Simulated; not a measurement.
# Hf3Co3Br3, a composed functional: a self-consistent calculation at fixed positions

Program: an electronic-structure code (development build), plane waves with its own PAW datasets. The cell is a known structure type with other elements put in, then strained and with its atoms displaced. It was generated, and needn't be a real material.

## Input

Lengths are in Å, energies in eV and positions fractional. Keys for the starting density, mixing and convergence are left out.

```yaml
crystal:
  lattice:
    - [7.543904, 0.024615, -0.006951]
    - [-3.750634, 6.533752, 0.011488]
    - [-0.00348, 0.004632, 3.778918]
  atoms:
    - { symbol: Hf, position: [0.598925, 0.002093, 0.509425] }
    - { symbol: Hf, position: [0.407964, 0.401355, 0.497398] }
    - { symbol: Hf, position: [0.00332, 0.606104, 0.496637] }
    - { symbol: Co, position: [0.999198, 0.991441, 0.513651] }
    - { symbol: Br, position: [0.268788, 0.994358, 0.997607] }
    - { symbol: Br, position: [0.737527, 0.739327, 0.996164] }
    - { symbol: Br, position: [0.001096, 0.26696, 0.977332] }
    - { symbol: Co, position: [0.337785, 0.667176, 0.003427] }
    - { symbol: Co, position: [0.670575, 0.343377, 0.010463] }
kpoints:
  mp_grid: { grid: [3, 3, 5], shift: [0.0, 0.5, 0.5] }
magnetization:
  spin_polarized: false
scf:
  occupations: { method: fermi_dirac, width: 0.0187 }
  lower_state_search: "off"
hamiltonian:
  pseudopotentials: { kind: paw }
  xc: { exchange: b88, correlation: pbe }
basis:
  ecutwfc: 420
```

## Result

- Free energy: -71052.5074 eV per cell, -7894.7230 eV per atom (its zero depends on the PAW datasets)
- Energy extrapolated to zero smearing: -71052.4984 eV per cell
- Valence electrons: 150
- k-points at the start of the run: 23
- Spin: not polarised

Electrons near each atom are the smooth valence density's integral over a sphere (radii in Å: Hf 1.40, Co 1.39, Br 1.40). The spheres may overlap, only waves up to 11 Å⁻¹ are summed, and the values aren't ionic charges.

| Atom | Electrons |
|---|---|
| Hf 1 | 23.63 |
| Hf 2 | 23.63 |
| Hf 3 | 23.64 |
| Co 4 | 16.41 |
| Br 5 | 6.07 |
| Br 6 | 6.09 |
| Br 7 | 6.05 |
| Co 8 | 16.43 |
| Co 9 | 16.44 |

Long-wave Fourier components of the smooth valence density, as its integral over the cell times exp(-iG·r), in electrons:

| h k l | d, Å | Re | Im |
|---|---|---|---|
| 1 0 0 | 6.555 | -10.7 | 0.83 |
| 0 1 0 | 6.546 | -10.2 | 2.20 |
| 1 -1 0 | 6.518 | -9.44 | -2.46 |
| 1 1 0 | 3.788 | 13.5 | 33.4 |
| 0 0 1 | 3.779 | -33.3 | 1.09 |
| 2 -1 0 | 3.772 | 11.3 | -32.5 |
| 1 -2 0 | 3.767 | 10.4 | 33.3 |
| 2 0 0 | 3.277 | 28.5 | -0.30 |
| 0 1 1 | 3.276 | -13.4 | 2.83 |
| 1 0 -1 | 3.274 | -11.6 | -1.16 |
| 1 0 1 | 3.273 | -12.2 | 1.13 |
| 1 -1 -1 | 3.273 | -10.1 | 1.13 |
| 0 2 0 | 3.273 | 26.6 | 1.74 |
| 0 1 -1 | 3.269 | -13.2 | -3.93 |

This state isn't known to be the ground state.
